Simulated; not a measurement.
# Sr3V2O8, PBE: a self-consistent calculation at fixed positions

Program: an electronic-structure code (development build), plane waves with its own PAW datasets. The cell is strained, with displaced atoms. It was generated, and needn't be a real material.

## Input

Lengths are in Å, energies in eV and positions fractional. Keys for the starting density, mixing and convergence are left out.

```yaml
crystal:
  lattice:
    - [2.9243754, 1.55648973, 6.72410568]
    - [-2.76970356, 1.6411496, 6.63871354]
    - [0.15065359, -3.41256076, 6.73346499]
  atoms:
    - { symbol: Sr, position: [0.96914771, 0.00264137, 0.02346278] }
    - { symbol: Sr, position: [0.77373103, 0.80683455, 0.81454447] }
    - { symbol: Sr, position: [0.20220569, 0.19335657, 0.21293714] }
    - { symbol: V, position: [0.61246292, 0.57776924, 0.59365604] }
    - { symbol: V, position: [0.42292368, 0.40126871, 0.40298035] }
    - { symbol: O, position: [0.66058858, 0.70712231, 0.6746874] }
    - { symbol: O, position: [0.31880747, 0.33295602, 0.32607097] }
    - { symbol: O, position: [0.72203598, 0.25452065, 0.718211] }
    - { symbol: O, position: [0.71415391, 0.72934176, 0.23861346] }
    - { symbol: O, position: [0.2499989, 0.73447201, 0.71611216] }
    - { symbol: O, position: [0.27355725, 0.76655247, 0.25088169] }
    - { symbol: O, position: [0.75294622, 0.29960918, 0.26875008] }
    - { symbol: O, position: [0.28547468, 0.25632243, 0.75701313] }
kpoints:
  mp_grid: { grid: [4, 4, 4], shift: [0.0, 0.5, 0.5] }
magnetization:
  spin_polarized: false
scf:
  occupations: { method: gaussian, width: 0.0338 }
  lower_state_search: "off"
hamiltonian:
  pseudopotentials: { kind: paw }
  xc: pbe
basis:
  ecutwfc: 420
```

## Result

- Free energy: -21013.1650 eV per cell, -1616.3973 eV per atom (its zero depends on the PAW datasets)
- Energy extrapolated to zero smearing: -21013.1650 eV per cell
- Valence electrons: 104
- k-points at the start of the run: 32
- Spin: not polarised

Electrons near each atom are the smooth valence density's integral over a sphere (radii in Å: Sr 1.40, V 1.40, O 0.95). The spheres may overlap, only waves up to 11 Å⁻¹ are summed, and the values aren't ionic charges.

| Atom | Electrons |
|---|---|
| Sr 1 | 7.97 |
| Sr 2 | 8.05 |
| Sr 3 | 8.01 |
| V 4 | 15.10 |
| V 5 | 15.23 |
| O 6 | 5.68 |
| O 7 | 5.72 |
| O 8 | 5.87 |
| O 9 | 5.69 |
| O 10 | 5.68 |
| O 11 | 5.69 |
| O 12 | 5.83 |
| O 13 | 5.70 |

Long-wave Fourier components of the smooth valence density, as its integral over the cell times exp(-iG·r), in electrons:

| h k l | d, Å | Re | Im |
|---|---|---|---|
| 1 1 1 | 6.695 | -1.07 | -0.65 |
| 0 0 1 | 4.884 | -13.3 | -1.78 |
| 0 1 0 | 4.821 | -12.8 | -0.42 |
| 1 0 0 | 4.766 | -16.6 | 2.99 |
| 1 0 1 | 4.550 | 7.33 | -1.26 |
| 1 1 0 | 4.446 | 7.65 | -1.89 |
| 0 1 1 | 4.368 | 8.79 | 2.86 |
| 1 1 2 | 3.583 | -14.7 | -0.99 |
| 2 1 1 | 3.530 | -13.3 | 1.64 |
| 1 2 1 | 3.484 | -12.7 | 0.29 |
| 2 2 2 | 3.348 | -22.0 | -0.33 |
| 2 1 2 | 3.192 | 18.9 | -1.48 |
| 2 2 1 | 3.103 | 19.6 | 2.77 |
| 1 2 2 | 3.080 | 21.1 | -1.23 |

This state isn't known to be the ground state.
